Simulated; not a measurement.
# F6Br2, a composed functional: a self-consistent calculation at fixed positions

Program: an electronic-structure code (development build), plane waves with its own PAW datasets. The cell is a known structure type with other elements put in, at an estimated volume, with no exact symmetry. It was generated, and needn't be a real material.

## Input

Lengths are in Å, energies in eV and positions fractional. Keys for the starting density, mixing and convergence are left out.

```yaml
crystal:
  lattice:
    - [2.52461333, 3.38390268, -0.03572586]
    - [2.62480767, -3.45680251, 0.07865964]
    - [-0.05350712, 0.10372208, -6.93760142]
  atoms:
    - { symbol: F, position: [0.114276, 0.874901, 0.028737] }
    - { symbol: F, position: [0.870308, 0.116197, 0.522114] }
    - { symbol: F, position: [0.563076, 0.433362, 0.787172] }
    - { symbol: F, position: [0.429666, 0.534523, 0.281484] }
    - { symbol: F, position: [0.242507, 0.759189, 0.695752] }
    - { symbol: F, position: [0.754321, 0.24339, 0.191308] }
    - { symbol: Br, position: [0.336326, 0.655131, 0.927116] }
    - { symbol: Br, position: [0.65352, 0.346203, 0.436599] }
kpoints:
  mp_grid: { grid: [5, 4, 3], shift: [0.5, 0.0, 0.0] }
magnetization:
  spin_polarized: false
scf:
  occupations: { method: fermi_dirac, width: 0.0161 }
  lower_state_search: "off"
hamiltonian:
  pseudopotentials: { kind: paw }
  xc: { exchange: { pbe: 0.4, b88: 0.6 }, correlation: lyp }
basis:
  ecutwfc: 420
```

## Result

- Free energy: -10429.6184 eV per cell, -1303.7023 eV per atom (its zero depends on the PAW datasets)
- Energy extrapolated to zero smearing: -10429.6184 eV per cell
- Valence electrons: 56
- k-points at the start of the run: 31
- Spin: not polarised

Electrons near each atom are the smooth valence density's integral over a sphere (radii in Å: F 0.96, Br 1.40). The spheres may overlap, only waves up to 11 Å⁻¹ are summed, and the values aren't ionic charges.

| Atom | Electrons |
|---|---|
| F 1 | 6.80 |
| F 2 | 6.79 |
| F 3 | 6.75 |
| F 4 | 6.74 |
| F 5 | 6.69 |
| F 6 | 6.66 |
| Br 7 | 7.61 |
| Br 8 | 7.38 |

Long-wave Fourier components of the smooth valence density, as its integral over the cell times exp(-iG·r), in electrons:

| h k l | d, Å | Re | Im |
|---|---|---|---|
| 0 0 1 | 6.934 | 0.24 | 0.01 |
| 0 1 0 | 4.169 | -6.60 | -0.94 |
| 1 0 0 | 4.057 | -6.14 | 0.05 |
| 0 1 -1 | 3.624 | 8.04 | 7.86 |
| 0 1 1 | 3.525 | -8.53 | 8.18 |
| 1 0 1 | 3.512 | 7.46 | -8.00 |
| 1 0 -1 | 3.492 | -6.80 | -7.54 |
| 0 0 2 | 3.467 | -3.98 | -1.42 |
| 1 -1 0 | 3.418 | -4.69 | -0.95 |
| 1 -1 1 | 3.105 | 4.25 | -8.14 |
| 1 -1 -1 | 3.029 | -4.37 | -6.56 |
| 0 1 -2 | 2.708 | 13.3 | 9.10 |
| 1 0 2 | 2.644 | 13.6 | -7.01 |
| 1 0 -2 | 2.627 | 13.2 | 8.87 |

This state isn't known to be the ground state.
